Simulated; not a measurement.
# PtCoF6, PBE: a self-consistent calculation at fixed positions

Program: an electronic-structure code (development build), plane waves with its own PAW datasets. The cell is strained, with displaced atoms. It was generated, and needn't be a real material.

## Input

Lengths are in Å, energies in eV and positions fractional. Keys for the starting density, mixing and convergence are left out.

```yaml
crystal:
  lattice:
    - [5.161623, -0.012836, -0.034181]
    - [-2.591928, 4.428681, 0.050934]
    - [-0.024058, -2.912193, 4.421155]
  atoms:
    - { symbol: Pt, position: [0.971292, 0.954556, 0.999072] }
    - { symbol: Co, position: [0.493632, 0.995211, 0.446089] }
    - { symbol: F, position: [0.241682, 0.870075, 0.755653] }
    - { symbol: F, position: [0.856529, 0.114057, 0.787631] }
    - { symbol: F, position: [0.645312, 0.521624, 0.755947] }
    - { symbol: F, position: [0.729919, 0.063228, 0.203142] }
    - { symbol: F, position: [0.110212, 0.866828, 0.244057] }
    - { symbol: F, position: [0.356877, 0.455132, 0.218238] }
kpoints:
  mp_grid: { grid: [4, 5, 4], shift: [0.0, 0.5, 0.0] }
magnetization:
  spin_polarized: false
scf:
  occupations: { method: fermi_dirac }
  lower_state_search: "off"
hamiltonian:
  pseudopotentials: { kind: paw }
  xc: pbe
basis:
  ecutwfc: 420
```

## Result

- Free energy: -22490.9515 eV per cell, -2811.3689 eV per atom (its zero depends on the PAW datasets)
- Energy extrapolated to zero smearing: -22490.8388 eV per cell
- Valence electrons: 77
- k-points at the start of the run: 42
- Spin: not polarised

Electrons near each atom are the smooth valence density's integral over a sphere (radii in Å: Pt 1.40, Co 1.39, F 0.96). The spheres may overlap, only waves up to 11 Å⁻¹ are summed, and the values aren't ionic charges.

| Atom | Electrons |
|---|---|
| Pt 1 | 18.65 |
| Co 2 | 16.74 |
| F 3 | 6.69 |
| F 4 | 6.74 |
| F 5 | 6.91 |
| F 6 | 6.88 |
| F 7 | 6.85 |
| F 8 | 6.71 |

Long-wave Fourier components of the smooth valence density, as the integral over the cell of the density times exp(-iG·r), in electrons:

| h k l | d, Å | Re | Im |
|---|---|---|---|
| 0 0 1 | 4.443 | 5.36 | -4.41 |
| 1 -1 0 | 4.261 | 1.18 | -1.38 |
| 1 0 0 | 4.215 | -0.53 | 2.65 |
| 0 1 -1 | 4.177 | 1.74 | 7.30 |
| 0 1 0 | 3.712 | 31.8 | 5.56 |
| 1 0 -1 | 3.706 | 31.0 | -0.24 |
| 1 -1 1 | 3.677 | 30.0 | 4.08 |
| 1 -1 -1 | 2.697 | 16.3 | -0.30 |
| 1 0 1 | 2.662 | 15.0 | 7.57 |
| 0 1 -2 | 2.641 | 13.8 | -7.40 |
| 2 -1 0 | 2.581 | 6.25 | 0.41 |
| 1 -2 1 | 2.565 | 7.31 | 1.20 |
| 1 1 -1 | 2.554 | 5.15 | 0.27 |
| 0 1 1 | 2.299 | -1.75 | -3.68 |

This state isn't known to be the ground state. Spin polarisation was switched off, and a magnetic state may lie much lower.
